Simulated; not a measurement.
# RbCd4As3, PBE: a self-consistent calculation at fixed positions

Program: an electronic-structure code (development build), plane waves with its own PAW datasets. The cell is disordered. It was generated, and needn't be a real material.

## Input

Lengths are in Å, energies in eV and positions fractional. Keys for the starting density, mixing and convergence are left out.

```yaml
crystal:
  lattice:
    - [5.471807, -0.323996, 0.265379]
    - [0.828651, 6.363097, 0.427181]
    - [0.309608, 0.696689, 6.674106]
  atoms:
    - { symbol: Rb, position: [0.279118, 0.708398, 0.154198] }
    - { symbol: Cd, position: [0.482892, 0.338967, 0.781366] }
    - { symbol: Cd, position: [0.100408, 0.69712, 0.667839] }
    - { symbol: Cd, position: [0.585932, 0.89683, 0.678831] }
    - { symbol: Cd, position: [0.962123, 0.31472, 0.985776] }
    - { symbol: As, position: [0.053568, 0.155231, 0.606332] }
    - { symbol: As, position: [0.776126, 0.446607, 0.364008] }
    - { symbol: As, position: [0.464354, 0.148955, 0.297861] }
kpoints:
  mp_grid: { grid: [4, 3, 3], shift: [0.0, 0.5, 0.5] }
magnetization:
  spin_polarized: false
scf:
  occupations: { method: fermi_dirac }
  lower_state_search: "off"
hamiltonian:
  pseudopotentials: { kind: paw }
  xc: pbe
basis:
  ecutwfc: 420
```

## Result

- Free energy: -50852.7233 eV per cell, -6356.5904 eV per atom (its zero depends on the PAW datasets)
- Energy extrapolated to zero smearing: -50852.6632 eV per cell
- Valence electrons: 134
- k-points at the start of the run: 19
- Spin: not polarised

Electrons near each atom are the smooth valence density's integral over a sphere (radii in Å: Rb 1.40, Cd 1.40, As 1.40). The spheres may overlap, only waves up to 11 Å⁻¹ are summed, and the values aren't ionic charges.

| Atom | Electrons |
|---|---|
| Rb 1 | 7.48 |
| Cd 2 | 18.64 |
| Cd 3 | 18.68 |
| Cd 4 | 18.66 |
| Cd 5 | 18.64 |
| As 6 | 13.76 |
| As 7 | 13.79 |
| As 8 | 13.73 |

Long-wave Fourier components of the smooth valence density, as its integral over the cell times exp(-iG·r), in electrons:

| h k l | d, Å | Re | Im |
|---|---|---|---|
| 0 0 1 | 6.595 | -14.7 | 30.7 |
| 0 1 0 | 6.321 | -7.28 | -23.5 |
| 1 0 0 | 5.457 | -0.90 | -0.05 |
| 0 1 1 | 5.006 | -21.6 | -7.63 |
| 1 0 1 | 4.372 | 11.0 | -0.45 |
| 1 1 0 | 4.257 | -5.25 | -2.88 |
| 0 1 -1 | 4.221 | -2.99 | -17.9 |
| 1 0 -1 | 4.055 | -1.63 | -4.59 |
| 1 -1 0 | 4.015 | -24.4 | -5.77 |
| 1 1 1 | 3.898 | -12.7 | -4.00 |
| 1 -1 -1 | 3.510 | 10.4 | 3.14 |
| 1 -1 1 | 3.354 | -16.9 | 22.4 |
| 1 1 -1 | 3.323 | 21.0 | -5.46 |
| 0 0 2 | 3.297 | -24.9 | -13.4 |

This state isn't known to be the ground state.
